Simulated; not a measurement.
# As8Zn8, r2SCAN: a self-consistent calculation at fixed positions

Program: an electronic-structure code (development build), plane waves with its own PAW datasets. The cell is strained, with displaced atoms. It was generated, and needn't be a real material.

## Input

Lengths are in Å, energies in eV and positions fractional. Keys for the starting density, mixing and convergence are left out.

```yaml
crystal:
  lattice:
    - [5.525427, 0.044701, 0.176254]
    - [0.057468, 7.371552, -0.232024]
    - [0.235389, -0.241031, 8.013464]
  atoms:
    - { symbol: As, position: [0.149942, 0.074933, 0.093085] }
    - { symbol: As, position: [0.358762, 0.940563, 0.61063] }
    - { symbol: As, position: [0.655351, 0.41665, 0.884824] }
    - { symbol: As, position: [0.845238, 0.578217, 0.419587] }
    - { symbol: As, position: [0.835177, 0.953562, 0.909771] }
    - { symbol: As, position: [0.631174, 0.056107, 0.415147] }
    - { symbol: As, position: [0.362538, 0.571448, 0.106002] }
    - { symbol: As, position: [0.164144, 0.397825, 0.593478] }
    - { symbol: Zn, position: [0.542719, 0.622639, 0.655672] }
    - { symbol: Zn, position: [0.926595, 0.376802, 0.138165] }
    - { symbol: Zn, position: [0.045672, 0.898333, 0.372016] }
    - { symbol: Zn, position: [0.467889, 0.114653, 0.868192] }
    - { symbol: Zn, position: [0.440164, 0.369703, 0.394195] }
    - { symbol: Zn, position: [0.040931, 0.60932, 0.868122] }
    - { symbol: Zn, position: [0.973397, 0.142669, 0.620406] }
    - { symbol: Zn, position: [0.582786, 0.884575, 0.123489] }
kpoints:
  mp_grid: { grid: [3, 3, 3], shift: [0.0, 0.5, 0.5] }
magnetization:
  spin_polarized: false
scf:
  occupations: { method: fermi_dirac, width: 0.0149 }
  lower_state_search: "off"
hamiltonian:
  pseudopotentials: { kind: paw }
  xc: r2scan
basis:
  ecutwfc: 500
```

## Result

- Free energy: -65522.1696 eV per cell, -4095.1356 eV per atom (its zero depends on the PAW datasets)
- Energy extrapolated to zero smearing: -65522.1696 eV per cell
- Valence electrons: 216
- k-points at the start of the run: 14
- Spin: not polarised

Electrons near each atom are the smooth valence density's integral over a sphere (radii in Å: As 1.40, Zn 1.40). The spheres may overlap, only waves up to 11 Å⁻¹ are summed, and the values aren't ionic charges.

| Atom | Electrons |
|---|---|
| As 1 | 14.13 |
| As 2 | 14.27 |
| As 3 | 14.18 |
| As 4 | 14.03 |
| As 5 | 14.26 |
| As 6 | 14.25 |
| As 7 | 13.96 |
| As 8 | 14.42 |
| Zn 9 | 11.22 |
| Zn 10 | 11.11 |
| Zn 11 | 11.13 |
| Zn 12 | 11.45 |
| Zn 13 | 11.40 |
| Zn 14 | 11.07 |
| Zn 15 | 11.42 |
| Zn 16 | 11.33 |

Long-wave Fourier components of the smooth valence density, as its integral over the cell times exp(-iG·r), in electrons:

| h k l | d, Å | Re | Im |
|---|---|---|---|
| 0 0 1 | 7.990 | -2.31 | 5.37 |
| 0 1 0 | 7.360 | 4.13 | -7.81 |
| 0 1 -1 | 5.590 | -2.06 | 4.72 |
| 1 0 0 | 5.517 | -3.81 | 3.45 |
| 0 1 1 | 5.253 | 4.54 | 0.84 |
| 1 0 1 | 4.678 | 0.41 | 1.78 |
| 1 1 0 | 4.455 | -5.60 | -2.93 |
| 1 0 -1 | 4.414 | -0.25 | 9.88 |
| 1 -1 0 | 4.376 | 3.13 | 3.62 |
| 0 0 2 | 3.995 | 28.4 | -1.59 |
| 1 -1 1 | 3.985 | 0.69 | -0.14 |
| 1 1 1 | 3.912 | 12.8 | 0.12 |
| 1 1 -1 | 3.871 | 6.80 | 2.40 |
| 1 -1 -1 | 3.706 | -2.51 | 6.24 |

This state isn't known to be the ground state.
